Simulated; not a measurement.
# S2Rh2, B3LYP: a self-consistent calculation at fixed positions

Program: an electronic-structure code (development build), plane waves with its own PAW datasets. The cell is a known structure type with other elements put in, then strained and with its atoms displaced. It was generated, and needn't be a real material.

## Input

Lengths are in Å, energies in eV and positions fractional. Keys for the starting density, mixing and convergence are left out.

```yaml
crystal:
  lattice:
    - [1.676053, 2.91201, 0.06592]
    - [-1.721372, 2.938175, -0.049887]
    - [0.175454, 0.014025, 5.155234]
  atoms:
    - { symbol: S, position: [0.3241, 0.343484, 0.262731] }
    - { symbol: S, position: [0.667073, 0.66649, 0.742234] }
    - { symbol: Rh, position: [0.005919, 0.003904, 0.994768] }
    - { symbol: Rh, position: [0.00576, 0.994977, 0.506449] }
kpoints:
  mp_grid: { grid: [4, 4, 2], shift: [0, 0, 0] }
magnetization:
  spin_polarized: false
scf:
  occupations: { method: gaussian, width: 0.0518 }
hamiltonian:
  pseudopotentials: { kind: paw }
  xc: b3lyp
basis:
  ecutwfc: 420
```

## Result

The hybrid ran on the mesh above. Its free energy and density were then corrected to a 6×6×4 mesh, by adding the change that a BLYP run showed between the two meshes.

- Free energy: -14642.3516 eV per cell, -3660.5879 eV per atom (its zero depends on the PAW datasets)
- Valence electrons: 46
- k-points at the start of the run: 20
- Spin: not polarised

Electrons near each atom are the smooth valence density's integral over a sphere (radii in Å: S 1.32, Rh 1.40). The spheres may overlap, only waves up to 11 Å⁻¹ are summed, and the values aren't ionic charges.

| Atom | Electrons |
|---|---|
| S 1 | 5.93 |
| S 2 | 6.02 |
| Rh 3 | 16.89 |
| Rh 4 | 17.10 |

Long-wave Fourier components of the smooth valence density, as its integral over the cell times exp(-iG·r), in electrons:

| h k l | d, Å | Re | Im |
|---|---|---|---|
| 0 0 1 | 5.146 | -0.56 | 1.06 |
| 0 1 0 | 2.954 | 18.5 | 0.16 |
| 1 1 0 | 2.925 | 18.5 | -0.69 |
| 1 0 0 | 2.914 | 18.6 | -0.85 |
| 0 1 -1 | 2.627 | 3.57 | -1.30 |
| 1 0 1 | 2.606 | -3.32 | 0.65 |
| 0 0 2 | 2.573 | 14.9 | -0.02 |
| 1 1 1 | 2.550 | 3.41 | 0.09 |
| 1 1 -1 | 2.536 | -3.14 | -1.25 |
| 0 1 1 | 2.502 | -2.94 | 0.30 |
| 1 0 -1 | 2.471 | 3.19 | -0.54 |
| 0 1 -2 | 1.997 | 14.0 | 0.15 |
| 1 0 2 | 1.991 | 14.2 | -0.61 |
| 1 1 2 | 1.938 | 13.2 | -0.54 |

This state isn't known to be the ground state.
